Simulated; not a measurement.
# Cu2S2Fe2O2, r2SCAN: a self-consistent calculation at fixed positions

Program: an electronic-structure code (development build), plane waves with its own PAW datasets. The cell matches entry 7129253 of the Crystallography Open Database, at 1.007 times its volume per atom.

## Input

Lengths are in Å, energies in eV and positions fractional. Keys for the starting density, mixing and convergence are left out.

```yaml
crystal:
  lattice:
    - [3.83029269, 0.0, 0.0]
    - [0.0, 3.83029269, 0.0]
    - [0.0, 0.0, 8.66398396]
  atoms:
    - { symbol: Cu, position: [0.75, 0.25, 0.5] }
    - { symbol: Cu, position: [0.25, 0.75, 0.5] }
    - { symbol: S, position: [0.25, 0.25, 0.3442] }
    - { symbol: S, position: [0.75, 0.75, 0.6558] }
    - { symbol: Fe, position: [0.25, 0.75, 0.0] }
    - { symbol: Fe, position: [0.75, 0.25, 0.0] }
    - { symbol: O, position: [0.25, 0.25, 0.9256] }
    - { symbol: O, position: [0.75, 0.75, 0.0744] }
kpoints:
  mp_grid: { grid: [5, 5, 2], shift: [0.0, 0.0, 0.5] }
magnetization:
  spin_polarized: true
scf:
  occupations: { method: gaussian, width: 0.0252 }
hamiltonian:
  pseudopotentials: { kind: paw }
  xc: r2scan
basis:
  ecutwfc: 500
```

## Result

- Free energy: -25182.7452 eV per cell, -3147.8431 eV per atom (its zero depends on the PAW datasets)
- Energy extrapolated to zero smearing: -25182.7447 eV per cell
- Valence electrons: 94
- k-points at the start of the run: 6
- Spin: collinear
- Total spin moment of the cell: about 9.2 μB

Electrons near each atom are the smooth valence density's integral over a sphere (radii in Å: Cu 1.40, S 1.32, Fe 1.40, O 0.95). The spheres may overlap, only waves up to 11 Å⁻¹ are summed, and the values aren't ionic charges. The spin moments are the program's own, from other spheres that don't overlap.

| Atom | Electrons | Spin moment, μB |
|---|---|---|
| Cu 1 | 18.74 | 0.16 |
| Cu 2 | 18.74 | 0.16 |
| S 3 | 5.34 | 0.14 |
| S 4 | 5.34 | 0.14 |
| Fe 5 | 15.52 | 3.55 |
| Fe 6 | 15.52 | 3.55 |
| O 7 | 5.72 | 0.38 |
| O 8 | 5.72 | 0.38 |

Long-wave Fourier components of the smooth valence density, as its integral over the cell times exp(-iG·r), in electrons:

| h k l | d, Å | Re | Im |
|---|---|---|---|
| 0 0 1 | 8.664 | -2.02 | 0.00 |
| 0 0 2 | 4.332 | 62.4 | 0.00 |
| 0 1 1 | 3.503 | -0.97 | 0.00 |
| 0 1 -1 | 3.503 | 0.97 | 0.00 |
| 1 0 1 | 3.503 | -0.97 | 0.00 |
| 1 0 -1 | 3.503 | 0.97 | 0.00 |
| 0 0 3 | 2.888 | -0.20 | 0.00 |
| 0 1 2 | 2.869 | 11.5 | 0.00 |
| 0 1 -2 | 2.869 | -11.5 | 0.00 |
| 1 0 2 | 2.869 | 11.5 | 0.00 |
| 1 0 -2 | 2.869 | -11.5 | 0.00 |
| 1 1 0 | 2.708 | 36.1 | 0.00 |
| 1 -1 0 | 2.708 | -36.1 | 0.00 |
| 1 1 1 | 2.585 | -11.5 | 0.00 |

This state isn't known to be the ground state.
